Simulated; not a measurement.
# SiH4, PBE: a self-consistent calculation at fixed positions

Program: an electronic-structure code (development build), plane waves with its own PAW datasets. The system is an isolated atom, molecule or cluster in a periodic box.

## Input

Lengths are in Å, energies in eV and positions fractional. Keys for the starting density, mixing and convergence are left out.

```yaml
crystal:
  lattice:
    - [12.053616, 0.0, 0.0]
    - [0.0, 12.186711, 0.0]
    - [0.0, 0.0, 12.121634]
  atoms:
    - { symbol: Si, position: [0.468708502, 0.500528945, 0.529528325] }
    - { symbol: H, position: [0.58314219, 0.496494123, 0.547769603] }
    - { symbol: H, position: [0.428980851, 0.587694846, 0.580079434] }
    - { symbol: H, position: [0.441814797, 0.488131953, 0.414518695] }
    - { symbol: H, position: [0.41685781, 0.412305154, 0.585481305] }
kpoints:
  mp_grid: { grid: [1, 1, 1], shift: [0.0, 0.0, 0.0] }
magnetization:
  spin_polarized: false
scf:
  occupations: { method: fermi_dirac }
  lower_state_search: "off"
hamiltonian:
  pseudopotentials: { kind: paw }
  xc: pbe
basis:
  ecutwfc: 420
```

## Result

- Free energy: -698.6741 eV per cell, -139.7348 eV per atom (its zero depends on the PAW datasets)
- Energy extrapolated to zero smearing: -698.6741 eV per cell
- Valence electrons: 8
- k-points at the start of the run: 1
- Spin: not polarised

Electrons near each atom are the smooth valence density's integral over a sphere (radii in Å: Si 1.40, H 0.66). The spheres may overlap, only waves up to 11 Å⁻¹ are summed, and the values aren't ionic charges.

| Atom | Electrons |
|---|---|
| Si 1 | 4.42 |
| H 2 | 0.78 |
| H 3 | 0.83 |
| H 4 | 0.75 |
| H 5 | 0.77 |

Long-wave Fourier components of the smooth valence density, as its integral over the cell times exp(-iG·r), in electrons:

| h k l | d, Å | Re | Im |
|---|---|---|---|
| 0 1 0 | 12.187 | -7.31 | -0.10 |
| 0 0 1 | 12.122 | -7.09 | 1.46 |
| 1 0 0 | 12.054 | -7.10 | -1.50 |
| 0 1 1 | 8.594 | 6.48 | -1.16 |
| 0 1 -1 | 8.594 | 6.51 | 1.32 |
| 1 1 0 | 8.570 | 6.45 | 1.36 |
| 1 -1 0 | 8.570 | 6.55 | 1.22 |
| 1 0 1 | 8.547 | 6.56 | 0.01 |
| 1 0 -1 | 8.547 | 6.05 | 2.52 |
| 1 1 1 | 6.998 | -5.89 | -0.08 |
| 1 1 -1 | 6.998 | -5.58 | -2.19 |
| 1 -1 1 | 6.998 | -6.01 | 0.05 |
| 1 -1 -1 | 6.998 | -5.62 | -2.11 |
| 0 2 0 | 6.093 | 5.56 | 0.18 |

This state isn't known to be the ground state.
